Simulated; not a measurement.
# RhPt3, a composed functional: a self-consistent calculation at fixed positions

Program: an electronic-structure code (development build), plane waves with its own PAW datasets. The cell is a known structure type with other elements put in, at an estimated volume. It was generated, and needn't be a real material.

## Input

Lengths are in Å, energies in eV and positions fractional. Keys for the starting density, mixing and convergence are left out.

```yaml
crystal:
  lattice:
    - [3.852976, 0.0, 0.0]
    - [0.0, 3.852976, 0.0]
    - [0.0, 0.0, 3.852976]
  atoms:
    - { symbol: Rh, position: [0.0, 0.0, 0.0] }
    - { symbol: Pt, position: [0.0, 0.5, 0.5] }
    - { symbol: Pt, position: [0.5, 0.0, 0.5] }
    - { symbol: Pt, position: [0.5, 0.5, 0.0] }
kpoints:
  mp_grid: { grid: [3, 3, 3], shift: [0, 0, 0] }
magnetization:
  spin_polarized: false
scf:
  occupations: { method: fermi_dirac }
hamiltonian:
  pseudopotentials: { kind: paw }
  xc: { exchange: pbe, correlation: pbe, exx: { coeff: 0.191 } }
basis:
  ecutwfc: 420
```

## Result

The hybrid ran on the mesh above. Its free energy and density were then corrected to a 5×5×5 mesh, by adding the change that a PBE run showed between the two meshes.

- Free energy: -43971.1210 eV per cell, -10992.7803 eV per atom (its zero depends on the PAW datasets)
- Valence electrons: 71
- k-points at the start of the run: 4
- Spin: not polarised

Electrons near each atom are the smooth valence density's integral over a sphere (radii in Å: Rh 1.40, Pt 1.40). The spheres may overlap, only waves up to 11 Å⁻¹ are summed, and the values aren't ionic charges.

| Atom | Electrons |
|---|---|
| Rh 1 | 16.45 |
| Pt 2 | 17.20 |
| Pt 3 | 17.20 |
| Pt 4 | 17.20 |

Long-wave Fourier components of the smooth valence density, as its integral over the cell times exp(-iG·r), in electrons:

| h k l | d, Å | Re | Im |
|---|---|---|---|
| 0 0 1 | 3.853 | -0.38 | 0.00 |
| 0 1 0 | 3.853 | -0.38 | 0.00 |
| 1 0 0 | 3.853 | -0.38 | 0.00 |
| 0 1 1 | 2.724 | -0.03 | 0.00 |
| 0 1 -1 | 2.724 | -0.03 | 0.00 |
| 1 0 1 | 2.724 | -0.03 | 0.00 |
| 1 0 -1 | 2.724 | -0.03 | 0.00 |
| 1 1 0 | 2.724 | -0.03 | 0.00 |
| 1 -1 0 | 2.724 | -0.03 | 0.00 |
| 1 1 1 | 2.224 | 30.4 | 0.00 |
| 1 1 -1 | 2.224 | 30.4 | 0.00 |
| 1 -1 1 | 2.224 | 30.4 | 0.00 |
| 1 -1 -1 | 2.224 | 30.4 | 0.00 |
| 0 0 2 | 1.927 | 24.1 | 0.00 |

This state isn't known to be the ground state.
